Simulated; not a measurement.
# Pt3Zn3Ba2O4, r2SCAN: a self-consistent calculation at fixed positions

Program: an electronic-structure code (development build), plane waves with its own PAW datasets. The cell is a stack of two films. It was generated, and needn't be a real material.

## Input

Lengths are in Å, energies in eV and positions fractional. Keys for the starting density, mixing and convergence are left out.

```yaml
crystal:
  lattice:
    - [3.723443, 0.046537, 0.003604]
    - [-0.049972, -3.959282, 0.013096]
    - [0.013209, -0.044703, 13.467897]
  atoms:
    - { symbol: Pt, position: [0.607026, 0.011489, 0.078478] }
    - { symbol: Pt, position: [0.593342, 0.484078, 0.223823] }
    - { symbol: Pt, position: [0.600568, 0.984113, 0.376735] }
    - { symbol: Zn, position: [0.106444, 0.500756, 0.066501] }
    - { symbol: Zn, position: [0.055135, 0.99241, 0.217331] }
    - { symbol: Zn, position: [0.124374, 0.536238, 0.381681] }
    - { symbol: Ba, position: [0.457375, 0.767668, 0.594689] }
    - { symbol: Ba, position: [0.955173, 0.249206, 0.846269] }
    - { symbol: O, position: [0.918937, 0.224319, 0.525308] }
    - { symbol: O, position: [0.4646, 0.75901, 0.778581] }
    - { symbol: O, position: [0.879537, 0.256445, 0.638884] }
    - { symbol: O, position: [0.449373, 0.743378, 0.904775] }
kpoints:
  mp_grid: { grid: [5, 5, 2], shift: [0.0, 0.0, 0.0] }
magnetization:
  spin_polarized: false
scf:
  occupations: { method: fermi_dirac }
  lower_state_search: "off"
hamiltonian:
  pseudopotentials: { kind: paw }
  xc: r2scan
basis:
  ecutwfc: 500
```

## Result

- Free energy: -61792.0133 eV per cell, -5149.3344 eV per atom (its zero depends on the PAW datasets)
- Energy extrapolated to zero smearing: -61791.9646 eV per cell
- Valence electrons: 134
- k-points at the start of the run: 26
- Spin: not polarised

Electrons near each atom are the smooth valence density's integral over a sphere (radii in Å: Pt 1.40, Zn 1.40, Ba 1.40, O 0.95). The spheres may overlap, only waves up to 11 Å⁻¹ are summed, and the values aren't ionic charges.

| Atom | Electrons |
|---|---|
| Pt 1 | 16.99 |
| Pt 2 | 17.02 |
| Pt 3 | 16.96 |
| Zn 4 | 11.20 |
| Zn 5 | 11.41 |
| Zn 6 | 11.26 |
| Ba 7 | 7.45 |
| Ba 8 | 7.37 |
| O 9 | 5.59 |
| O 10 | 5.54 |
| O 11 | 5.64 |
| O 12 | 5.48 |

Long-wave Fourier components of the smooth valence density, as its integral over the cell times exp(-iG·r), in electrons:

| h k l | d, Å | Re | Im |
|---|---|---|---|
| 0 0 1 | 13.468 | 4.13 | -34.4 |
| 0 0 2 | 6.734 | -6.56 | -4.18 |
| 0 0 3 | 4.489 | -0.61 | -8.54 |
| 0 1 0 | 3.958 | 5.29 | 1.87 |
| 0 1 1 | 3.804 | -1.87 | 1.55 |
| 0 1 -1 | 3.791 | -0.35 | 3.90 |
| 1 0 0 | 3.723 | -10.2 | 10.5 |
| 1 0 1 | 3.590 | 0.17 | 0.99 |
| 1 0 -1 | 3.586 | -9.13 | -5.99 |
| 0 1 2 | 3.422 | -4.68 | -3.12 |
| 0 1 -2 | 3.402 | 12.5 | -2.45 |
| 0 0 4 | 3.367 | -17.4 | -10.6 |
| 1 0 2 | 3.261 | 10.5 | -6.26 |
| 1 0 -2 | 3.255 | -1.14 | 1.88 |

This state isn't known to be the ground state.
